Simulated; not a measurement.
# Si2SmAg2, r2SCAN: a self-consistent calculation at fixed positions

Program: an electronic-structure code (development build), plane waves with its own PAW datasets. The cell is strained, with displaced atoms. It was generated, and needn't be a real material.

## Input

Lengths are in Å, energies in eV and positions fractional. Keys for the starting density, mixing and convergence are left out.

```yaml
crystal:
  lattice:
    - [-0.059361, 3.977485, -0.067067]
    - [4.20597, -0.059361, -0.122369]
    - [2.230192, 2.045047, -5.312984]
  atoms:
    - { symbol: Si, position: [0.364545, 0.349454, 0.217098] }
    - { symbol: Si, position: [0.614091, 0.562339, 0.793397] }
    - { symbol: Sm, position: [0.953387, 0.964625, 0.002613] }
    - { symbol: Ag, position: [0.777728, 0.27862, 0.507665] }
    - { symbol: Ag, position: [0.231088, 0.718969, 0.493037] }
kpoints:
  mp_grid: { grid: [5, 5, 4], shift: [0.5, 0.5, 0.0] }
magnetization:
  spin_polarized: false
scf:
  occupations: { method: cold, width: 0.0337 }
hamiltonian:
  pseudopotentials: { kind: paw }
  xc: r2scan
basis:
  ecutwfc: 500
```

## Result

- Free energy: -24740.1345 eV per cell, -4948.0269 eV per atom (its zero depends on the PAW datasets)
- Energy extrapolated to zero smearing: -24740.1356 eV per cell
- Valence electrons: 62
- k-points at the start of the run: 51
- Spin: not polarised

Electrons near each atom are the smooth valence density's integral over a sphere (radii in Å: Si 1.40, Sm 1.40, Ag 1.40). The spheres may overlap, only waves up to 11 Å⁻¹ are summed, and the values aren't ionic charges.

| Atom | Electrons |
|---|---|
| Si 1 | 3.79 |
| Si 2 | 3.77 |
| Sm 3 | 13.77 |
| Ag 4 | 18.49 |
| Ag 5 | 18.47 |

Long-wave Fourier components of the smooth valence density, as the integral over the cell of the density times exp(-iG·r), in electrons:

| h k l | d, Å | Re | Im |
|---|---|---|---|
| 0 0 1 | 5.209 | -18.8 | -0.18 |
| 0 1 1 | 3.978 | 14.5 | 1.50 |
| 0 1 0 | 3.816 | 2.05 | 1.50 |
| 1 0 1 | 3.757 | 1.41 | 2.95 |
| 1 0 0 | 3.671 | 11.6 | 2.72 |
| 1 -1 0 | 2.932 | -14.4 | 1.03 |
| 1 1 1 | 2.844 | -13.6 | 4.99 |
| 0 1 2 | 2.758 | 1.94 | 1.62 |
| 1 0 2 | 2.661 | 13.2 | 1.79 |
| 0 0 2 | 2.605 | 28.7 | -0.25 |
| 0 1 -1 | 2.601 | 10.8 | 1.93 |
| 1 -1 -1 | 2.573 | 29.6 | -0.13 |
| 1 0 -1 | 2.571 | 5.33 | 2.35 |
| 1 1 2 | 2.567 | 27.1 | 3.00 |

This state isn't known to be the ground state. Spin polarisation was switched off, and a magnetic state may lie much lower.
